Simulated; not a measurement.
# O6NiMoSr2, r2SCAN: a self-consistent calculation at fixed positions

Program: an electronic-structure code (development build), plane waves with its own PAW datasets. The cell is strained, with displaced atoms. It was generated, and needn't be a real material.

## Input

Lengths are in Å, energies in eV and positions fractional. Keys for the starting density, mixing and convergence are left out.

```yaml
crystal:
  lattice:
    - [0.027504, 5.464254, 0.040562]
    - [5.564657, 0.027504, -0.020191]
    - [2.810444, 2.717023, -3.935433]
  atoms:
    - { symbol: O, position: [0.254609, 0.254407, 0.496912] }
    - { symbol: O, position: [0.753054, 0.744346, 0.530367] }
    - { symbol: Ni, position: [0.514175, 0.492218, 0.01564] }
    - { symbol: Mo, position: [0.002545, 0.989194, 0.013163] }
    - { symbol: Sr, position: [0.762063, 0.215049, 0.512449] }
    - { symbol: Sr, position: [0.2219, 0.713021, 0.519706] }
    - { symbol: O, position: [0.201627, 0.249006, 0.019388] }
    - { symbol: O, position: [0.313868, 0.785388, 0.989916] }
    - { symbol: O, position: [0.799363, 0.729564, 0.972566] }
    - { symbol: O, position: [0.74544, 0.218025, 0.990826] }
kpoints:
  mp_grid: { grid: [4, 4, 5], shift: [0.0, 0.0, 0.0] }
magnetization:
  spin_polarized: false
scf:
  occupations: { method: fermi_dirac, width: 0.0168 }
  lower_state_search: "off"
hamiltonian:
  pseudopotentials: { kind: paw }
  xc: r2scan
basis:
  ecutwfc: 500
```

## Result

- Free energy: -21341.9778 eV per cell, -2134.1978 eV per atom (its zero depends on the PAW datasets)
- Energy extrapolated to zero smearing: -21341.9758 eV per cell
- Valence electrons: 88
- k-points at the start of the run: 42
- Spin: not polarised

Electrons near each atom are the smooth valence density's integral over a sphere (radii in Å: O 0.95, Ni 1.38, Mo 1.40, Sr 1.40). The spheres may overlap, only waves up to 11 Å⁻¹ are summed, and the values aren't ionic charges.

| Atom | Electrons |
|---|---|
| O 1 | 5.74 |
| O 2 | 5.73 |
| Ni 3 | 18.40 |
| Mo 4 | 13.43 |
| Sr 5 | 8.09 |
| Sr 6 | 8.09 |
| O 7 | 5.78 |
| O 8 | 5.74 |
| O 9 | 5.76 |
| O 10 | 5.77 |

Long-wave Fourier components of the smooth valence density, as its integral over the cell times exp(-iG·r), in electrons:

| h k l | d, Å | Re | Im |
|---|---|---|---|
| 0 1 1 | 4.563 | -6.32 | 0.61 |
| 0 1 0 | 4.532 | -4.16 | -0.14 |
| 1 0 0 | 4.523 | -2.64 | 1.70 |
| 1 0 1 | 4.461 | -8.14 | 2.40 |
| 0 0 1 | 3.945 | 22.4 | 0.77 |
| 1 1 1 | 3.918 | 21.5 | -7.76 |
| 1 -1 0 | 3.879 | 21.9 | 0.11 |
| 1 -1 -1 | 2.788 | 18.7 | -0.34 |
| 1 1 0 | 2.788 | 18.7 | 0.25 |
| 0 2 1 | 2.782 | 20.4 | 0.97 |
| 1 1 2 | 2.773 | 18.7 | -3.17 |
| 1 -1 1 | 2.745 | 18.6 | -4.85 |
| 2 0 1 | 2.732 | 20.6 | -3.17 |
| 0 1 2 | 2.385 | -5.59 | 0.83 |

This state isn't known to be the ground state.
